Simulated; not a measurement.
# Nb3O3CdCo3N, r2SCAN: a self-consistent calculation at fixed positions

Program: an electronic-structure code (development build), plane waves with its own PAW datasets. The cell is a stack of two films. It was generated, and needn't be a real material.

## Input

Lengths are in Å, energies in eV and positions fractional. Keys for the starting density, mixing and convergence are left out.

```yaml
crystal:
  lattice:
    - [4.197839, -0.054572, -0.012553]
    - [-0.054572, 4.131482, -0.054936]
    - [-0.025885, -0.113279, 8.482377]
  atoms:
    - { symbol: Nb, position: [0.615433, 0.672784, 0.424555], spin: 1.0 }
    - { symbol: Nb, position: [0.069335, 0.188696, 0.414112], spin: 1.0 }
    - { symbol: Nb, position: [0.110084, 0.613324, 0.127485], spin: 1.0 }
    - { symbol: O, position: [0.628271, 0.661323, 0.160217], spin: 0.0 }
    - { symbol: O, position: [0.603027, 0.153202, 0.409656], spin: 0.0 }
    - { symbol: O, position: [0.120402, 0.113693, 0.116563], spin: 0.0 }
    - { symbol: Cd, position: [0.759558, 0.212206, 0.701397], spin: 0.0 }
    - { symbol: Co, position: [0.355315, 0.628184, 0.65981], spin: 3.0 }
    - { symbol: Co, position: [0.844703, 0.596522, 0.866092], spin: 3.0 }
    - { symbol: Co, position: [0.30746, 0.15583, 0.869898], spin: 3.0 }
    - { symbol: "N", position: [0.35387, 0.660541, 0.858778], spin: 0.0 }
kpoints:
  mp_grid: { grid: [4, 4, 2], shift: [0.5, 0.5, 0.0] }
magnetization:
  spin_polarized: true
scf:
  occupations: { method: gaussian, width: 0.0102 }
hamiltonian:
  pseudopotentials: { kind: paw }
  xc: r2scan
basis:
  ecutwfc: 500
```

## Result

- Free energy: -39441.5590 eV per cell, -3585.5963 eV per atom (its zero depends on the PAW datasets)
- Energy extrapolated to zero smearing: -39441.5588 eV per cell
- Valence electrons: 133
- k-points at the start of the run: 16
- Spin: collinear
- Total spin moment of the cell: about 1.5 μB

Electrons near each atom are the smooth valence density's integral over a sphere (radii in Å: Nb 1.40, O 0.95, Cd 1.40, Co 1.39, N 1.02). The spheres may overlap, only waves up to 11 Å⁻¹ are summed, and the values aren't ionic charges. The spin moments are the program's own, from other spheres that don't overlap.

| Atom | Electrons | Spin moment, μB |
|---|---|---|
| Nb 1 | 11.67 | 0.02 |
| Nb 2 | 11.46 | -0.05 |
| Nb 3 | 11.39 | -0.14 |
| O 4 | 5.70 | -0.01 |
| O 5 | 5.89 | -0.01 |
| O 6 | 5.70 | 0.00 |
| Cd 7 | 19.32 | 0.00 |
| Co 8 | 17.56 | -0.72 |
| Co 9 | 17.06 | 1.13 |
| Co 10 | 16.65 | 1.66 |
| N 11 | 5.03 | 0.02 |

Long-wave Fourier components of the smooth valence density, as its integral over the cell times exp(-iG·r), in electrons:

| h k l | d, Å | Re | Im |
|---|---|---|---|
| 0 0 1 | 8.480 | 0.63 | 27.6 |
| 0 0 2 | 4.240 | -12.8 | 11.6 |
| 1 0 0 | 4.197 | -2.89 | -0.25 |
| 0 1 0 | 4.129 | -15.7 | -3.15 |
| 1 0 -1 | 3.771 | 15.0 | -1.42 |
| 0 1 -1 | 3.752 | -12.2 | 11.7 |
| 1 0 1 | 3.752 | 9.48 | -19.2 |
| 0 1 1 | 3.674 | 4.27 | -0.96 |
| 0 1 -2 | 2.999 | -5.96 | -3.45 |
| 1 0 -2 | 2.993 | 7.75 | -5.83 |
| 1 -1 0 | 2.983 | 0.56 | 2.86 |
| 1 0 2 | 2.973 | -2.63 | -5.80 |
| 0 1 2 | 2.919 | 13.8 | 9.75 |
| 1 1 0 | 2.905 | 1.43 | -14.6 |

This state isn't known to be the ground state.
